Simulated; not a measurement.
# Cu2Ni2S4, r2SCAN +U: a self-consistent calculation at fixed positions

Program: an electronic-structure code (development build), plane waves with its own PAW datasets. The cell is a known structure type with other elements put in, at an estimated volume. It was generated, and needn't be a real material.

## Input

Lengths are in Å, energies in eV and positions fractional. Keys for the starting density, mixing and convergence are left out.

```yaml
crystal:
  lattice:
    - [3.50766542, 0.0, 0.0]
    - [-1.75383322, 3.03772984, 0.0]
    - [0.0, -4.05030036, 12.55942266]
  atoms:
    - { symbol: Cu, position: [0.1481, 0.2962, 0.22215] }
    - { symbol: Cu, position: [0.1481, 0.2962, 0.72215] }
    - { symbol: Ni, position: [0.0, 0.0, 0.0] }
    - { symbol: Ni, position: [0.0, 0.0, 0.5] }
    - { symbol: S, position: [0.2657, 0.5314, 0.39855] }
    - { symbol: S, position: [0.2657, 0.5314, 0.89855] }
    - { symbol: S, position: [0.7425, 0.485, 0.11375] }
    - { symbol: S, position: [0.7425, 0.485, 0.61375] }
kpoints:
  mp_grid: { grid: [6, 6, 2], shift: [0.0, 0.0, 0.5] }
magnetization:
  spin_polarized: true
scf:
  occupations: { method: fermi_dirac }
hamiltonian:
  pseudopotentials: { kind: paw }
  xc: r2scan
  hubbard:
    projectors: all-electron-ortho-atomic
    sites:
      - { species: Cu, l: d, u_eff: 3.45 }
      - { species: Ni, l: d, u_eff: 1.24 }
basis:
  ecutwfc: 500
```

## Result

- Free energy: -28577.1097 eV per cell, -3572.1387 eV per atom (its zero depends on the PAW datasets)
- Energy extrapolated to zero smearing: -28577.0407 eV per cell
- Valence electrons: 98
- k-points at the start of the run: 21
- Spin: collinear
- Total spin moment of the cell: about 2.1 μB

Electrons near each atom are the smooth valence density's integral over a sphere (radii in Å: Cu 1.40, Ni 1.38, S 1.32). The spheres may overlap, only waves up to 11 Å⁻¹ are summed, and the values aren't ionic charges. The spin moments are the program's own, from other spheres that don't overlap.

| Atom | Electrons | Spin moment, μB |
|---|---|---|
| Cu 1 | 18.55 | -0.08 |
| Cu 2 | 18.55 | -0.08 |
| Ni 3 | 17.46 | 1.22 |
| Ni 4 | 17.46 | 1.22 |
| S 5 | 5.36 | -0.02 |
| S 6 | 5.36 | -0.02 |
| S 7 | 5.41 | -0.04 |
| S 8 | 5.41 | -0.04 |

Long-wave Fourier components of the smooth valence density, as its integral over the cell times exp(-iG·r), in electrons:

| h k l | d, Å | Re | Im |
|---|---|---|---|
| 0 0 2 | 6.280 | 4.33 | -12.4 |
| 0 0 4 | 3.140 | 40.3 | 20.7 |
| 1 0 0 | 2.999 | 43.7 | -23.3 |
| 0 1 -2 | 2.999 | 43.7 | 23.3 |
| 1 -1 0 | 2.999 | 43.7 | 23.3 |
| 1 0 -2 | 2.891 | 8.70 | 27.0 |
| 0 1 0 | 2.891 | 8.70 | -27.0 |
| 1 -1 2 | 2.891 | 8.70 | -27.0 |
| 0 1 -4 | 2.553 | 9.30 | -14.1 |
| 1 0 2 | 2.553 | 9.31 | 14.1 |
| 1 -1 -2 | 2.553 | 9.31 | -14.1 |
| 1 0 -4 | 2.365 | 20.0 | -26.0 |
| 1 -1 4 | 2.365 | 20.0 | 26.0 |
| 0 1 2 | 2.365 | 20.0 | 26.0 |

This state isn't known to be the ground state.
